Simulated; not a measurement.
# CeZn5, a composed functional: a self-consistent calculation at fixed positions

Program: an electronic-structure code (development build), plane waves with its own PAW datasets. The cell is strained, with displaced atoms. It was generated, and needn't be a real material.

## Input

Lengths are in Å, energies in eV and positions fractional. Keys for the starting density, mixing and convergence are left out.

```yaml
crystal:
  lattice:
    - [5.385776, -0.042434, -0.070286]
    - [-2.729637, 4.759252, 0.069643]
    - [-0.0554, 0.0314, 4.256871]
  atoms:
    - { symbol: Ce, position: [0.033055, 0.992018, 0.062834] }
    - { symbol: Zn, position: [0.3216, 0.668395, 0.991326] }
    - { symbol: Zn, position: [0.658057, 0.349012, 0.991219] }
    - { symbol: Zn, position: [0.496174, 0.034059, 0.557135] }
    - { symbol: Zn, position: [0.475384, 0.471096, 0.492195] }
    - { symbol: Zn, position: [0.0256, 0.523846, 0.492409] }
kpoints:
  mp_grid: { grid: [4, 4, 4], shift: [0.0, 0.5, 0.0] }
magnetization:
  spin_polarized: false
scf:
  occupations: { method: fermi_dirac }
  lower_state_search: standard
hamiltonian:
  pseudopotentials: { kind: paw }
  xc: { exchange: r2scan, correlation: pbe }
basis:
  ecutwfc: 500
```

## Result

- Free energy: -23215.1502 eV per cell, -3869.1917 eV per atom (its zero depends on the PAW datasets)
- Energy extrapolated to zero smearing: -23215.0416 eV per cell
- Valence electrons: 72
- k-points at the start of the run: 32
- Spin: not polarised

Electrons near each atom are the smooth valence density's integral over a sphere (radii in Å: Ce 1.40, Zn 1.40). The spheres may overlap, only waves up to 11 Å⁻¹ are summed, and the values aren't ionic charges.

| Atom | Electrons |
|---|---|
| Ce 1 | 9.32 |
| Zn 2 | 11.41 |
| Zn 3 | 11.43 |
| Zn 4 | 11.43 |
| Zn 5 | 11.42 |
| Zn 6 | 11.40 |

Long-wave Fourier components of the smooth valence density, as its integral over the cell times exp(-iG·r), in electrons:

| h k l | d, Å | Re | Im |
|---|---|---|---|
| 0 1 0 | 4.737 | -13.3 | -1.50 |
| 1 -1 0 | 4.712 | -11.9 | -5.77 |
| 1 0 0 | 4.650 | -12.6 | -5.74 |
| 0 0 1 | 4.255 | -2.78 | 0.88 |
| 1 -1 -1 | 3.206 | 3.96 | 5.21 |
| 0 1 1 | 3.189 | 5.12 | 4.22 |
| 1 0 -1 | 3.164 | 4.45 | 6.80 |
| 0 1 -1 | 3.143 | 3.59 | 1.29 |
| 1 0 1 | 3.116 | 3.44 | -3.83 |
| 1 -1 1 | 3.112 | 4.28 | -5.23 |
| 1 -2 0 | 2.743 | 12.1 | 0.89 |
| 1 1 0 | 2.706 | 11.5 | 6.14 |
| 2 -1 0 | 2.692 | 10.7 | 3.65 |
| 0 2 0 | 2.369 | 16.8 | -1.67 |

This state isn't known to be the ground state.
